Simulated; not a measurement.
# Be6Li6P6, PBE: a self-consistent calculation at fixed positions

Program: an electronic-structure code (development build), plane waves with its own PAW datasets. The cell is a slab in vacuum. It was generated, and needn't be a real material.

## Input

Lengths are in Å, energies in eV and positions fractional. Keys for the starting density, mixing and convergence are left out.

```yaml
crystal:
  lattice:
    - [3.681055, 0.0, 0.0]
    - [0.056031, 3.65846, 0.0]
    - [0.0, 0.0, 28.763674]
  atoms:
    - { symbol: Be, position: [0.986794, 0.990548, 0.106556] }
    - { symbol: Be, position: [0.966627, 0.004754, 0.319686] }
    - { symbol: Be, position: [0.960834, 0.012041, 0.534053] }
    - { symbol: Be, position: [0.480159, 0.495852, 0.105112] }
    - { symbol: Be, position: [0.468824, 0.506925, 0.319932] }
    - { symbol: Be, position: [0.454946, 0.497353, 0.533386] }
    - { symbol: Li, position: [0.504365, 0.000441, 0.034151] }
    - { symbol: Li, position: [0.476464, 0.00811, 0.24897] }
    - { symbol: Li, position: [0.453892, 0.996268, 0.462039] }
    - { symbol: Li, position: [0.98464, 0.510865, 0.180278] }
    - { symbol: Li, position: [0.95993, 0.505772, 0.3935] }
    - { symbol: Li, position: [0.948167, 0.508197, 0.604947] }
    - { symbol: P, position: [0.480496, 0.014717, 0.152967] }
    - { symbol: P, position: [0.454141, 0.018532, 0.366155] }
    - { symbol: P, position: [0.446525, 0.018048, 0.578791] }
    - { symbol: P, position: [0.996943, 0.49689, 0.05974] }
    - { symbol: P, position: [0.992414, 0.496745, 0.273329] }
    - { symbol: P, position: [0.94824, 0.497353, 0.486107] }
kpoints:
  mp_grid: { grid: [5, 5, 1], shift: [0.5, 0.5, 0.0] }
magnetization:
  spin_polarized: false
scf:
  occupations: { method: fermi_dirac }
  lower_state_search: "off"
hamiltonian:
  pseudopotentials: { kind: paw }
  xc: pbe
basis:
  ecutwfc: 420
```

## Result

- Free energy: -6328.7043 eV per cell, -351.5947 eV per atom (its zero depends on the PAW datasets)
- Energy extrapolated to zero smearing: -6328.7043 eV per cell
- Valence electrons: 60
- k-points at the start of the run: 13
- Spin: not polarised

Electrons near each atom are the smooth valence density's integral over a sphere (radii in Å: Be 1.31, Li 1.40, P 1.39). The spheres may overlap, only waves up to 11 Å⁻¹ are summed, and the values aren't ionic charges.

| Atom | Electrons |
|---|---|
| Be 1 | 2.09 |
| Be 2 | 2.10 |
| Be 3 | 2.11 |
| Be 4 | 2.10 |
| Be 5 | 2.11 |
| Be 6 | 2.12 |
| Li 7 | 2.59 |
| Li 8 | 2.71 |
| Li 9 | 2.70 |
| Li 10 | 2.68 |
| Li 11 | 2.69 |
| Li 12 | 2.58 |
| P 13 | 4.67 |
| P 14 | 4.69 |
| P 15 | 4.70 |
| P 16 | 4.68 |
| P 17 | 4.70 |
| P 18 | 4.67 |

Long-wave Fourier components of the smooth valence density, as its integral over the cell times exp(-iG·r), in electrons:

| h k l | d, Å | Re | Im |
|---|---|---|---|
| 0 0 1 | 28.764 | -11.7 | -24.8 |
| 0 0 2 | 14.382 | 7.91 | -9.28 |
| 0 0 3 | 9.588 | -2.87 | -0.67 |
| 0 0 4 | 7.191 | -1.84 | -11.7 |
| 0 0 5 | 5.753 | -1.20 | 0.67 |
| 0 0 6 | 4.794 | -1.92 | -1.07 |
| 0 0 7 | 4.109 | 0.51 | -5.11 |
| 1 0 0 | 3.681 | 0.07 | -0.50 |
| 0 1 0 | 3.659 | -0.04 | -0.81 |
| 1 0 1 | 3.651 | -0.71 | 0.10 |
| 1 0 -1 | 3.651 | 0.31 | 0.06 |
| 0 1 1 | 3.629 | -0.08 | 0.23 |
| 0 1 -1 | 3.629 | 0.52 | 0.39 |
| 0 0 8 | 3.595 | 2.01 | -0.92 |

This state isn't known to be the ground state.
